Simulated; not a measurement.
# SrGe2Au2, r2SCAN: a self-consistent calculation at fixed positions

Program: an electronic-structure code (development build), plane waves with its own PAW datasets. The cell is a known structure type with other elements put in, at an estimated volume. It was generated, and needn't be a real material.

## Input

Lengths are in Å, energies in eV and positions fractional. Keys for the starting density, mixing and convergence are left out.

```yaml
crystal:
  lattice:
    - [0.0, 4.432813, 0.0]
    - [4.432813, 0.0, 0.0]
    - [2.216406, 2.216406, -5.567119]
  atoms:
    - { symbol: Sr, position: [0.0, 0.0, 0.0] }
    - { symbol: Ge, position: [0.381, 0.381, 0.238] }
    - { symbol: Ge, position: [0.619, 0.619, 0.762] }
    - { symbol: Au, position: [0.75, 0.25, 0.5] }
    - { symbol: Au, position: [0.25, 0.75, 0.5] }
kpoints:
  mp_grid: { grid: [5, 5, 3], shift: [0.5, 0.5, 0.5] }
magnetization:
  spin_polarized: false
scf:
  occupations: { method: gaussian, width: 0.136 }
  lower_state_search: "off"
hamiltonian:
  pseudopotentials: { kind: paw }
  xc: r2scan
basis:
  ecutwfc: 500
```

## Result

- Free energy: -38490.4064 eV per cell, -7698.0813 eV per atom (its zero depends on the PAW datasets)
- Energy extrapolated to zero smearing: -38490.3980 eV per cell
- Valence electrons: 76
- k-points at the start of the run: 24
- Spin: not polarised

Electrons near each atom are the smooth valence density's integral over a sphere (radii in Å: Sr 1.40, Ge 1.40, Au 1.40). The spheres may overlap, only waves up to 11 Å⁻¹ are summed, and the values aren't ionic charges.

| Atom | Electrons |
|---|---|
| Sr 1 | 8.02 |
| Ge 2 | 12.98 |
| Ge 3 | 12.98 |
| Au 4 | 17.88 |
| Au 5 | 17.88 |

Long-wave Fourier components of the smooth valence density, as its integral over the cell times exp(-iG·r), in electrons:

| h k l | d, Å | Re | Im |
|---|---|---|---|
| 0 0 1 | 5.567 | -23.3 | 0.00 |
| 0 1 0 | 4.118 | -10.2 | 0.00 |
| 0 1 1 | 4.118 | -10.3 | 0.00 |
| 1 0 0 | 4.118 | -10.2 | 0.00 |
| 1 0 1 | 4.118 | -10.3 | 0.00 |
| 1 1 1 | 3.135 | 0.22 | 0.00 |
| 1 -1 0 | 3.135 | 0.22 | 0.00 |
| 0 1 2 | 2.846 | 15.9 | 0.00 |
| 0 1 -1 | 2.846 | 15.9 | 0.00 |
| 1 0 2 | 2.846 | 15.9 | 0.00 |
| 1 0 -1 | 2.846 | 15.9 | 0.00 |
| 0 0 2 | 2.784 | 7.61 | 0.00 |
| 1 1 2 | 2.731 | 26.9 | 0.00 |
| 1 -1 1 | 2.731 | 26.9 | 0.00 |

This state isn't known to be the ground state.
